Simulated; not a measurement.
# Al5O8H4, PBE: a self-consistent calculation at fixed positions

Program: an electronic-structure code (development build), plane waves with its own PAW datasets. The cell is a crystal's, with a point defect. It was generated, and needn't be a real material.

## Input

Lengths are in Å, energies in eV and positions fractional. Keys for the starting density, mixing and convergence are left out.

```yaml
crystal:
  lattice:
    - [4.511853, -0.150661, -0.117061]
    - [-0.322682, 9.87742, -0.067729]
    - [-0.075684, -0.020445, 3.03665]
  atoms:
    - { symbol: Al, position: [0.037427, 0.862289, 0.755569] }
    - { symbol: Al, position: [0.939815, 0.140605, 0.263136] }
    - { symbol: Al, position: [0.53323, 0.639834, 0.223461] }
    - { symbol: Al, position: [0.454607, 0.355785, 0.740045] }
    - { symbol: O, position: [0.693281, 0.191579, 0.76298] }
    - { symbol: O, position: [0.280145, 0.795937, 0.228479] }
    - { symbol: O, position: [0.20109, 0.305497, 0.227159] }
    - { symbol: O, position: [0.802916, 0.696923, 0.742046] }
    - { symbol: O, position: [0.204458, 0.055727, 0.772885] }
    - { symbol: O, position: [0.793319, 0.944639, 0.261022] }
    - { symbol: O, position: [0.691784, 0.446729, 0.272058] }
    - { symbol: O, position: [0.316291, 0.551485, 0.717769] }
    - { symbol: H, position: [0.413942, 0.089378, 0.7498] }
    - { symbol: H, position: [0.617708, 0.900032, 0.267443] }
    - { symbol: H, position: [0.917024, 0.415842, 0.258953] }
    - { symbol: H, position: [0.091001, 0.58688, 0.709533] }
    - { symbol: Al, position: [0.079569, 0.666455, 0.3816] }
kpoints:
  mp_grid: { grid: [4, 2, 6], shift: [0.5, 0.0, 0.0] }
magnetization:
  spin_polarized: false
scf:
  occupations: { method: fermi_dirac }
  lower_state_search: "off"
hamiltonian:
  pseudopotentials: { kind: paw }
  xc: pbe
basis:
  ecutwfc: 420
```

## Result

- Free energy: -7290.1330 eV per cell, -428.8314 eV per atom (its zero depends on the PAW datasets)
- Energy extrapolated to zero smearing: -7290.0881 eV per cell
- Valence electrons: 67
- k-points at the start of the run: 24
- Spin: not polarised

Electrons near each atom are the smooth valence density's integral over a sphere (radii in Å: Al 1.40, O 0.95, H 0.66). The spheres may overlap, only waves up to 11 Å⁻¹ are summed, and the values aren't ionic charges.

| Atom | Electrons |
|---|---|
| Al 1 | 3.28 |
| Al 2 | 2.84 |
| Al 3 | 3.37 |
| Al 4 | 2.94 |
| O 5 | 5.77 |
| O 6 | 5.94 |
| O 7 | 5.77 |
| O 8 | 5.91 |
| O 9 | 5.91 |
| O 10 | 6.02 |
| O 11 | 5.85 |
| O 12 | 5.94 |
| H 13 | 1.03 |
| H 14 | 1.31 |
| H 15 | 0.80 |
| H 16 | 1.00 |
| Al 17 | 5.46 |

Long-wave Fourier components of the smooth valence density, as its integral over the cell times exp(-iG·r), in electrons:

| h k l | d, Å | Re | Im |
|---|---|---|---|
| 0 1 0 | 9.860 | -1.57 | 2.28 |
| 0 2 0 | 4.930 | -0.93 | -2.01 |
| 1 0 0 | 4.500 | 0.80 | -0.76 |
| 1 -1 0 | 4.201 | 4.20 | -1.03 |
| 1 1 0 | 3.995 | 4.73 | 2.64 |
| 1 -2 0 | 3.440 | -0.56 | 0.76 |
| 0 3 0 | 3.287 | 0.42 | -0.94 |
| 1 2 0 | 3.219 | -2.07 | 0.86 |
| 0 0 1 | 3.033 | -0.41 | -0.56 |
| 0 1 -1 | 2.913 | 1.47 | -2.11 |
| 0 1 1 | 2.886 | 2.66 | -0.50 |
| 1 -3 0 | 2.743 | 7.51 | -0.60 |
| 0 2 -1 | 2.602 | -22.5 | -0.02 |
| 1 0 -1 | 2.578 | -0.58 | -0.69 |

This state isn't known to be the ground state.
